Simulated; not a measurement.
# S7Pd5O2, PBE: a self-consistent calculation at fixed positions

Program: an electronic-structure code (development build), plane waves with its own PAW datasets. The cell is a known structure type with other elements put in, then strained and with its atoms displaced. It was generated, and needn't be a real material.

## Input

Lengths are in Å, energies in eV and positions fractional. Keys for the starting density, mixing and convergence are left out.

```yaml
crystal:
  lattice:
    - [0.109065, 7.658266, -0.027878]
    - [4.758246, 0.068354, -0.021593]
    - [2.46472, 3.888446, -6.887586]
  atoms:
    - { symbol: S, position: [0.539507, 0.003547, 0.942141] }
    - { symbol: S, position: [0.778506, 0.540353, 0.012888] }
    - { symbol: S, position: [0.217196, 0.500399, 0.995142] }
    - { symbol: Pd, position: [0.340137, 0.355396, 0.333501] }
    - { symbol: Pd, position: [0.649291, 0.664297, 0.677465] }
    - { symbol: Pd, position: [0.211999, 0.685704, 0.597113] }
    - { symbol: Pd, position: [0.815618, 0.27626, 0.375119] }
    - { symbol: S, position: [0.413225, 0.14655, 0.671631] }
    - { symbol: S, position: [0.932523, 0.154954, 0.683035] }
    - { symbol: S, position: [0.603089, 0.859195, 0.329217] }
    - { symbol: S, position: [0.033279, 0.845717, 0.330372] }
    - { symbol: O, position: [0.230974, 0.04551, 0.978068] }
    - { symbol: O, position: [0.762521, 0.991064, 0.016166] }
    - { symbol: Pd, position: [0.002201, 0.980877, 0.99107] }
kpoints:
  mp_grid: { grid: [3, 4, 3], shift: [0.0, 0.5, 0.5] }
magnetization:
  spin_polarized: false
scf:
  occupations: { method: fermi_dirac }
  lower_state_search: "off"
hamiltonian:
  pseudopotentials: { kind: paw }
  xc: pbe
basis:
  ecutwfc: 420
```

## Result

- Free energy: -42296.6787 eV per cell, -3021.1913 eV per atom (its zero depends on the PAW datasets)
- Energy extrapolated to zero smearing: -42296.4197 eV per cell
- Valence electrons: 144
- k-points at the start of the run: 18
- Spin: not polarised

Electrons near each atom are the smooth valence density's integral over a sphere (radii in Å: S 1.32, Pd 1.40, O 0.95). The spheres may overlap, only waves up to 11 Å⁻¹ are summed, and the values aren't ionic charges.

| Atom | Electrons |
|---|---|
| S 1 | 4.97 |
| S 2 | 4.97 |
| S 3 | 4.93 |
| Pd 4 | 16.83 |
| Pd 5 | 16.84 |
| Pd 6 | 16.86 |
| Pd 7 | 16.89 |
| S 8 | 4.98 |
| S 9 | 4.96 |
| S 10 | 4.97 |
| S 11 | 4.96 |
| O 12 | 5.66 |
| O 13 | 5.69 |
| Pd 14 | 18.31 |

Long-wave Fourier components of the smooth valence density, as its integral over the cell times exp(-iG·r), in electrons:

| h k l | d, Å | Re | Im |
|---|---|---|---|
| 0 0 1 | 6.862 | -7.57 | 1.18 |
| 1 0 1 | 6.706 | 14.7 | -0.74 |
| 1 0 0 | 6.666 | 7.62 | 0.94 |
| 0 1 1 | 4.507 | 2.59 | 2.74 |
| 0 1 0 | 4.482 | 5.40 | 1.50 |
| 1 1 1 | 4.093 | 10.7 | -2.89 |
| 1 -1 0 | 3.990 | 14.2 | 7.79 |
| 1 0 2 | 3.940 | 16.9 | -3.42 |
| 1 0 -1 | 3.915 | 13.9 | 6.89 |
| 2 0 1 | 3.828 | 42.3 | -2.47 |
| 1 1 2 | 3.533 | 10.6 | 6.48 |
| 1 1 0 | 3.498 | 17.9 | 4.40 |
| 1 -1 -1 | 3.455 | 16.7 | -6.78 |
| 1 -1 1 | 3.443 | 19.9 | -4.77 |

This state isn't known to be the ground state.
